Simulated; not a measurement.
# CH4, BLYP: a self-consistent calculation at fixed positions

Program: an electronic-structure code (development build), plane waves with its own PAW datasets. The system is an isolated atom, molecule or cluster in a periodic box.

## Input

Lengths are in Å, energies in eV and positions fractional. Keys for the starting density, mixing and convergence are left out.

```yaml
crystal:
  lattice:
    - [12.045278, 0.0, 0.0]
    - [0.0, 11.857308, 0.0]
    - [0.0, 0.0, 11.814033]
  atoms:
    - { symbol: C, position: [0.502193641, 0.493714236, 0.480582951] }
    - { symbol: H, position: [0.473049872, 0.565672347, 0.435918578] }
    - { symbol: H, position: [0.427549814, 0.434327653, 0.484282] }
    - { symbol: H, position: [0.522104092, 0.520103794, 0.564081422] }
    - { symbol: H, position: [0.572450186, 0.45459823, 0.436325543] }
kpoints:
  mp_grid: { grid: [1, 1, 1], shift: [0.0, 0.0, 0.0] }
magnetization:
  spin_polarized: false
scf:
  occupations: { method: fixed }
  lower_state_search: "off"
hamiltonian:
  pseudopotentials: { kind: paw }
  xc: blyp
basis:
  ecutwfc: 420
```

## Result

- Free energy: -316.6583 eV per cell, -63.3317 eV per atom (its zero depends on the PAW datasets)
- Valence electrons: 8
- k-points at the start of the run: 1
- Spin: not polarised

Electrons near each atom are the smooth valence density's integral over a sphere (radii in Å: C 1.06, H 0.66). The spheres may overlap, only waves up to 11 Å⁻¹ are summed, and the values aren't ionic charges.

| Atom | Electrons |
|---|---|
| C 1 | 4.59 |
| H 2 | 0.91 |
| H 3 | 0.81 |
| H 4 | 0.91 |
| H 5 | 0.86 |

Long-wave Fourier components of the smooth valence density, as its integral over the cell times exp(-iG·r), in electrons:

| h k l | d, Å | Re | Im |
|---|---|---|---|
| 1 0 0 | 12.045 | -7.55 | 0.03 |
| 0 1 0 | 11.857 | -7.54 | -0.31 |
| 0 0 1 | 11.814 | -7.49 | -0.94 |
| 1 1 0 | 8.450 | 7.11 | 0.20 |
| 1 -1 0 | 8.450 | 7.12 | -0.30 |
| 1 0 1 | 8.434 | 7.08 | 0.87 |
| 1 0 -1 | 8.434 | 7.06 | -0.87 |
| 0 1 1 | 8.369 | 7.02 | 1.18 |
| 0 1 -1 | 8.369 | 7.12 | -0.56 |
| 1 1 1 | 6.873 | -6.63 | -1.08 |
| 1 1 -1 | 6.873 | -6.69 | 0.62 |
| 1 -1 1 | 6.873 | -6.74 | -0.47 |
| 1 -1 -1 | 6.873 | -6.64 | 1.03 |
| 2 0 0 | 6.023 | 6.34 | -0.05 |

This state isn't known to be the ground state.
